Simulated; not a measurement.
# Li2GeAsN6, PBE: a self-consistent calculation at fixed positions

Program: an electronic-structure code (development build), plane waves with its own PAW datasets. The cell is a known structure type with other elements put in, at an estimated volume. It was generated, and needn't be a real material.

## Input

Lengths are in Å, energies in eV and positions fractional. Keys for the starting density, mixing and convergence are left out.

```yaml
crystal:
  lattice:
    - [2.418915, 4.189681, 0.0]
    - [-2.418915, 4.189681, 0.0]
    - [0.0, -2.793121, 4.627052]
  atoms:
    - { symbol: Li, position: [0.30167, 0.30167, 0.90501] }
    - { symbol: Li, position: [0.03233, 0.03233, 0.09699] }
    - { symbol: Ge, position: [0.50701, 0.50701, 0.52103] }
    - { symbol: As, position: [0.82695, 0.82695, 0.48085] }
    - { symbol: "N", position: [0.873, 0.617, 0.725] }
    - { symbol: "N", position: [0.235, 0.873, 0.725] }
    - { symbol: "N", position: [0.617, 0.235, 0.725] }
    - { symbol: "N", position: [0.103, 0.455, 0.275] }
    - { symbol: "N", position: [0.717, 0.103, 0.275] }
    - { symbol: "N", position: [0.455, 0.717, 0.275] }
kpoints:
  mp_grid: { grid: [5, 5, 4], shift: [0.5, 0.5, 0.0] }
magnetization:
  spin_polarized: false
scf:
  occupations: { method: fermi_dirac }
  lower_state_search: "off"
hamiltonian:
  pseudopotentials: { kind: paw }
  xc: pbe
basis:
  ecutwfc: 420
```

## Result

- Free energy: -11851.2526 eV per cell, -1185.1253 eV per atom (its zero depends on the PAW datasets)
- Energy extrapolated to zero smearing: -11851.0976 eV per cell
- Valence electrons: 65
- k-points at the start of the run: 51
- Spin: not polarised

Electrons near each atom are the smooth valence density's integral over a sphere (radii in Å: Li 1.40, Ge 1.40, As 1.40, N 1.02). The spheres may overlap, only waves up to 11 Å⁻¹ are summed, and the values aren't ionic charges.

| Atom | Electrons |
|---|---|
| Li 1 | 3.57 |
| Li 2 | 3.64 |
| Ge 3 | 15.38 |
| As 4 | 16.25 |
| N 5 | 4.84 |
| N 6 | 4.84 |
| N 7 | 4.84 |
| N 8 | 4.83 |
| N 9 | 4.83 |
| N 10 | 4.83 |

Long-wave Fourier components of the smooth valence density, as its integral over the cell times exp(-iG·r), in electrons:

| h k l | d, Å | Re | Im |
|---|---|---|---|
| 0 0 1 | 4.627 | -23.6 | 0.04 |
| 0 1 0 | 4.011 | -5.40 | 10.1 |
| 1 0 0 | 4.011 | -5.40 | 10.1 |
| 1 1 -1 | 4.011 | -5.40 | -10.1 |
| 1 1 0 | 3.587 | 5.74 | 10.3 |
| 0 1 -1 | 3.587 | 5.74 | -10.3 |
| 1 0 -1 | 3.587 | 5.74 | -10.3 |
| 0 1 1 | 2.673 | 6.54 | -12.1 |
| 1 0 1 | 2.673 | 6.53 | -12.1 |
| 1 1 -2 | 2.673 | 6.53 | 12.1 |
| 1 2 -1 | 2.419 | 12.5 | 0.04 |
| 2 1 -1 | 2.419 | 12.5 | -0.04 |
| 1 -1 0 | 2.419 | 12.5 | 0.04 |
| 0 1 -2 | 2.314 | -2.80 | 4.88 |

This state isn't known to be the ground state.
